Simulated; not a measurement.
# FeS, PBE +U: a self-consistent calculation at fixed positions

Program: an electronic-structure code (development build), plane waves with its own PAW datasets. The cell is a known structure type with other elements put in, at an estimated volume. It was generated, and needn't be a real material.

## Input

Lengths are in Å, energies in eV and positions fractional. Keys for the starting density, mixing and convergence are left out.

```yaml
crystal:
  lattice:
    - [0.0, 2.62080257, 2.62080257]
    - [2.62080257, 0.0, 2.62080257]
    - [2.62080257, 2.62080257, 0.0]
  symmetry: { detect: false, time_reversal: true }
  atoms:
    - { symbol: Fe, position: [0.0, 0.0, 0.0], spin: 4.0 }
    - { symbol: S, position: [0.5, 0.5, 0.5] }
kpoints:
  mp_grid: { grid: [6, 6, 6], shift: [0.0, 0.0, 0.0] }
magnetization:
  spin_polarized: true
scf:
  occupations: { method: fermi_dirac }
hamiltonian:
  pseudopotentials: { kind: paw }
  xc: pbe
  hubbard:
    projectors: all-electron-ortho-atomic
    sites: [{ species: Fe, l: d, u_eff: 4.3 }]
basis:
  ecutwfc: 420
```

## Result

- Free energy: -5381.4235 eV per cell, -2690.7118 eV per atom (its zero depends on the PAW datasets)
- Energy extrapolated to zero smearing: -5381.4231 eV per cell
- Valence electrons: 22
- k-points at the start of the run: 112
- Spin: collinear
- Total spin moment of the cell: about 4.0 μB

Electrons near each atom are the smooth valence density's integral over a sphere (radii in Å: Fe 1.40, S 1.32). The spheres may overlap, only waves up to 11 Å⁻¹ are summed, and the values aren't ionic charges. The spin moments are the program's own, from other spheres that don't overlap.

| Atom | Electrons | Spin moment, μB |
|---|---|---|
| Fe 1 | 14.93 | 3.65 |
| S 2 | 5.40 | 0.14 |

Eigenvalues of the Hubbard occupation matrices (spin up; spin down):

- Fe 1 3d: 0.99 0.99 1.00 1.00 1.00; 0.03 0.03 0.11 0.13 0.99

Long-wave Fourier components of the smooth valence density, as the integral over the cell of the density times exp(-iG·r), in electrons:

| h k l | d, Å | Re | Im |
|---|---|---|---|
| 0 0 1 | 3.026 | 8.66 | 0.00 |
| 0 1 0 | 3.026 | 8.57 | 0.00 |
| 1 0 0 | 3.026 | 8.66 | 0.00 |
| 1 1 1 | 3.026 | 8.57 | 0.00 |
| 0 1 1 | 2.621 | 12.4 | 0.00 |
| 1 0 1 | 2.621 | 12.3 | 0.00 |
| 1 1 0 | 2.621 | 12.4 | 0.00 |
| 0 1 -1 | 1.853 | 8.33 | 0.00 |
| 1 0 -1 | 1.853 | 8.54 | 0.00 |
| 1 1 2 | 1.853 | 8.33 | 0.00 |
| 1 2 1 | 1.853 | 8.17 | 0.00 |
| 1 -1 0 | 1.853 | 8.33 | 0.00 |
| 2 1 1 | 1.853 | 8.33 | 0.00 |
| 0 1 2 | 1.580 | 6.57 | 0.00 |

This state isn't known to be the ground state.
